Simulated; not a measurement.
# LuRu2Si2, PBE: a self-consistent calculation at fixed positions

Program: an electronic-structure code (development build), plane waves with its own PAW datasets. The cell is a known structure type with other elements put in, then strained and with its atoms displaced. It was generated, and needn't be a real material.

## Input

Lengths are in Å, energies in eV and positions fractional. Keys for the starting density, mixing and convergence are left out.

```yaml
crystal:
  lattice:
    - [0.031403, 4.188734, -0.006309]
    - [4.161814, 0.031403, 0.023552]
    - [2.069781, 2.117255, -4.706543]
  atoms:
    - { symbol: Lu, position: [0.007556, 0.998886, 0.990869] }
    - { symbol: Ru, position: [0.75714, 0.263894, 0.491017] }
    - { symbol: Ru, position: [0.247807, 0.747401, 0.517643] }
    - { symbol: Si, position: [0.257532, 0.263892, 0.448879] }
    - { symbol: Si, position: [0.717256, 0.718106, 0.561398] }
kpoints:
  mp_grid: { grid: [5, 5, 4], shift: [0.5, 0.5, 0.0] }
magnetization:
  spin_polarized: false
scf:
  occupations: { method: fermi_dirac }
  lower_state_search: "off"
hamiltonian:
  pseudopotentials: { kind: paw }
  xc: pbe
basis:
  ecutwfc: 420
```

## Result

- Free energy: -27757.7056 eV per cell, -5551.5411 eV per atom (its zero depends on the PAW datasets)
- Energy extrapolated to zero smearing: -27757.6343 eV per cell
- Valence electrons: 65
- k-points at the start of the run: 51
- Spin: not polarised

Electrons near each atom are the smooth valence density's integral over a sphere (radii in Å: Lu 1.40, Ru 1.40, Si 1.40). The spheres may overlap, only waves up to 11 Å⁻¹ are summed, and the values aren't ionic charges.

| Atom | Electrons |
|---|---|
| Lu 1 | 22.91 |
| Ru 2 | 16.28 |
| Ru 3 | 16.27 |
| Si 4 | 5.48 |
| Si 5 | 5.35 |

Long-wave Fourier components of the smooth valence density, as its integral over the cell times exp(-iG·r), in electrons:

| h k l | d, Å | Re | Im |
|---|---|---|---|
| 0 0 1 | 4.715 | -9.42 | 2.06 |
| 1 0 1 | 3.832 | 19.9 | 0.10 |
| 1 0 0 | 3.823 | 19.6 | -0.98 |
| 0 1 0 | 3.823 | 17.6 | 0.14 |
| 0 1 1 | 3.791 | 17.7 | 1.28 |
| 1 1 1 | 2.974 | -0.14 | 2.13 |
| 1 -1 0 | 2.930 | -0.18 | -1.26 |
| 1 1 0 | 2.522 | 30.3 | -1.68 |
| 0 1 -1 | 2.522 | 17.9 | -0.74 |
| 1 0 2 | 2.518 | 13.6 | 1.21 |
| 1 0 -1 | 2.510 | 13.8 | -1.55 |
| 1 1 2 | 2.509 | 30.1 | -0.71 |
| 1 -1 1 | 2.500 | 30.2 | -0.07 |
| 0 1 2 | 2.494 | 17.4 | 1.67 |

This state isn't known to be the ground state.
